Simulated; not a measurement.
# SrCoO2, a composed functional: a self-consistent calculation at fixed positions

Program: an electronic-structure code (development build), plane waves with its own PAW datasets. The cell is a known structure type with other elements put in, at an estimated volume. It was generated, and needn't be a real material.

## Input

Lengths are in Å, energies in eV and positions fractional. Keys for the starting density, mixing and convergence are left out.

```yaml
crystal:
  lattice:
    - [4.038885, 0.0, 0.0]
    - [0.0, 4.038885, 0.0]
    - [0.0, 0.0, 3.51644]
  atoms:
    - { symbol: Sr, position: [0.5, 0.5, 0.5], spin: 0.0 }
    - { symbol: Co, position: [0.0, 0.0, 0.0], spin: 3.0 }
    - { symbol: O, position: [0.5, 0.0, 0.0], spin: 0.0 }
    - { symbol: O, position: [0.0, 0.5, 0.0], spin: 0.0 }
kpoints:
  mp_grid: { grid: [5, 5, 5], shift: [0, 0, 0] }
magnetization:
  spin_polarized: true
scf:
  occupations: { method: fermi_dirac }
hamiltonian:
  pseudopotentials: { kind: paw }
  xc: { preset: r2scan0, exx: 0.145 }
basis:
  ecutwfc: 500
```

## Result

- Free energy: -9824.9878 eV per cell, -2456.2470 eV per atom (its zero depends on the PAW datasets)
- Energy extrapolated to zero smearing: -9824.9876 eV per cell
- Valence electrons: 39
- k-points at the start of the run: 18
- Spin: collinear
- Total spin moment of the cell: about 3.0 μB

Electrons near each atom are the smooth valence density's integral over a sphere (radii in Å: Sr 1.40, Co 1.39, O 0.95). The spheres may overlap, only waves up to 11 Å⁻¹ are summed, and the values aren't ionic charges. The spin moments are the program's own, from other spheres that don't overlap.

| Atom | Electrons | Spin moment, μB |
|---|---|---|
| Sr 1 | 8.08 | -0.01 |
| Co 2 | 16.46 | 2.58 |
| O 3 | 5.71 | 0.15 |
| O 4 | 5.71 | 0.15 |

Long-wave Fourier components of the smooth valence density, as its integral over the cell times exp(-iG·r), in electrons:

| h k l | d, Å | Re | Im |
|---|---|---|---|
| 0 1 0 | 4.039 | 7.71 | 0.00 |
| 1 0 0 | 4.039 | 7.71 | 0.00 |
| 0 0 1 | 3.516 | 17.8 | 0.00 |
| 1 1 0 | 2.856 | 7.58 | 0.00 |
| 1 -1 0 | 2.856 | 7.68 | 0.00 |
| 0 1 1 | 2.652 | 15.6 | 0.00 |
| 0 1 -1 | 2.652 | 15.6 | 0.00 |
| 1 0 1 | 2.652 | 15.6 | 0.00 |
| 1 0 -1 | 2.652 | 15.6 | 0.00 |
| 1 1 1 | 2.217 | 0.54 | 0.00 |
| 1 1 -1 | 2.217 | 0.54 | 0.00 |
| 1 -1 1 | 2.217 | 0.54 | 0.00 |
| 1 -1 -1 | 2.217 | 0.54 | 0.00 |
| 0 2 0 | 2.019 | 18.3 | 0.00 |

This state isn't known to be the ground state. A hybrid can settle in a wrong state on a partly filled d or f shell, so these values are doubtful.
